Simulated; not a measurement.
# NiCl, LDA: a self-consistent calculation at fixed positions

Program: an electronic-structure code (development build), plane waves with its own PAW datasets. The cell is a known structure type with other elements put in, then strained and with its atoms displaced. It was generated, and needn't be a real material.

## Input

Lengths are in Å, energies in eV and positions fractional. Keys for the starting density, mixing and convergence are left out.

```yaml
crystal:
  lattice:
    - [0.031524, 2.67331, 2.677147]
    - [2.753059, 0.044736, 2.663936]
    - [2.823098, 2.730138, -0.025304]
  atoms:
    - { symbol: Ni, position: [0.976562, 0.963786, 0.088718] }
    - { symbol: Cl, position: [0.492528, 0.499181, 0.531921] }
kpoints:
  mp_grid: { grid: [6, 6, 6], shift: [0.5, 0.5, 0.0] }
magnetization:
  spin_polarized: false
scf:
  occupations: { method: fermi_dirac }
hamiltonian:
  pseudopotentials: { kind: paw }
  xc: lda
basis:
  ecutwfc: 420
```

## Result

- Free energy: -6816.4296 eV per cell, -3408.2148 eV per atom (its zero depends on the PAW datasets)
- Energy extrapolated to zero smearing: -6816.3541 eV per cell
- Valence electrons: 25
- k-points at the start of the run: 108
- Spin: not polarised

Electrons near each atom are the smooth valence density's integral over a sphere (radii in Å: Ni 1.38, Cl 1.28). The spheres may overlap, only waves up to 11 Å⁻¹ are summed, and the values aren't ionic charges.

| Atom | Electrons |
|---|---|
| Ni 1 | 17.01 |
| Cl 2 | 6.10 |

Long-wave Fourier components of the smooth valence density, as its integral over the cell times exp(-iG·r), in electrons:

| h k l | d, Å | Re | Im |
|---|---|---|---|
| 0 0 1 | 3.188 | 8.17 | -6.66 |
| 1 1 1 | 3.148 | 10.0 | -1.98 |
| 1 0 0 | 3.101 | 10.0 | 1.86 |
| 0 1 0 | 3.081 | 9.83 | 3.10 |
| 0 1 1 | 2.771 | 15.3 | -4.83 |
| 1 1 0 | 2.683 | 14.8 | 4.87 |
| 1 0 1 | 2.678 | 14.6 | -5.57 |
| 1 1 2 | 1.962 | 8.91 | -7.48 |
| 1 0 -1 | 1.941 | 9.06 | 7.01 |
| 1 2 1 | 1.914 | 11.4 | 0.30 |
| 0 1 -1 | 1.899 | 8.28 | 7.42 |
| 2 1 1 | 1.891 | 11.2 | -0.47 |
| 1 -1 0 | 1.891 | 11.2 | -0.77 |
| 0 1 2 | 1.685 | 5.15 | -6.80 |

This state isn't known to be the ground state.
